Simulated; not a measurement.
# Se2YRb, a composed functional: a self-consistent calculation at fixed positions

Program: an electronic-structure code (development build), plane waves with its own PAW datasets. The cell is a known structure type with other elements put in, at an estimated volume, with no exact symmetry. It was generated, and needn't be a real material.

## Input

Lengths are in Å, energies in eV and positions fractional. Keys for the starting density, mixing and convergence are left out.

```yaml
crystal:
  lattice:
    - [2.07961324, 3.6035197, 0.00012131]
    - [-2.07829677, 3.60276004, -0.00202044]
    - [0.00350694, -2.40411236, 7.65423677]
  atoms:
    - { symbol: Se, position: [0.212519, 0.265831, 0.690239] }
    - { symbol: Se, position: [0.706614, 0.809172, 0.271654] }
    - { symbol: "Y", position: [0.51355, 0.463699, 0.52894] }
    - { symbol: Rb, position: [0.042437, 0.984468, 0.991832] }
kpoints:
  mp_grid: { grid: [5, 5, 3], shift: [0.5, 0.5, 0.5] }
magnetization:
  spin_polarized: false
scf:
  occupations: { method: fermi_dirac }
  lower_state_search: "off"
hamiltonian:
  pseudopotentials: { kind: paw }
  xc: { exchange: b88, correlation: pbe }
basis:
  ecutwfc: 420
```

## Result

- Free energy: -18108.9811 eV per cell, -4527.2453 eV per atom (its zero depends on the PAW datasets)
- Energy extrapolated to zero smearing: -18108.9811 eV per cell
- Valence electrons: 52
- k-points at the start of the run: 38
- Spin: not polarised

Electrons near each atom are the smooth valence density's integral over a sphere (radii in Å: Se 1.40, Y 1.40, Rb 1.40). The spheres may overlap, only waves up to 11 Å⁻¹ are summed, and the values aren't ionic charges.

| Atom | Electrons |
|---|---|
| Se 1 | 15.29 |
| Se 2 | 15.04 |
| Y 3 | 8.90 |
| Rb 4 | 7.52 |

Long-wave Fourier components of the smooth valence density, as its integral over the cell times exp(-iG·r), in electrons:

| h k l | d, Å | Re | Im |
|---|---|---|---|
| 0 0 1 | 7.654 | -9.16 | 1.07 |
| 0 0 2 | 3.827 | -9.80 | -6.97 |
| 1 1 -1 | 3.560 | 2.44 | -3.41 |
| 1 0 0 | 3.559 | -1.70 | -0.94 |
| 0 1 0 | 3.557 | 2.22 | -1.73 |
| 1 1 0 | 3.437 | -12.9 | -0.36 |
| 0 1 -1 | 3.437 | -11.7 | 10.9 |
| 1 0 -1 | 3.436 | -12.1 | -4.04 |
| 1 1 -2 | 3.053 | 28.7 | -3.10 |
| 1 0 1 | 3.052 | 29.4 | 5.59 |
| 0 1 1 | 3.049 | 29.9 | -1.47 |
| 0 1 -2 | 2.835 | 6.69 | -6.35 |
| 1 1 1 | 2.834 | 6.57 | 0.76 |
| 1 0 -2 | 2.833 | 9.55 | -2.56 |

This state isn't known to be the ground state.
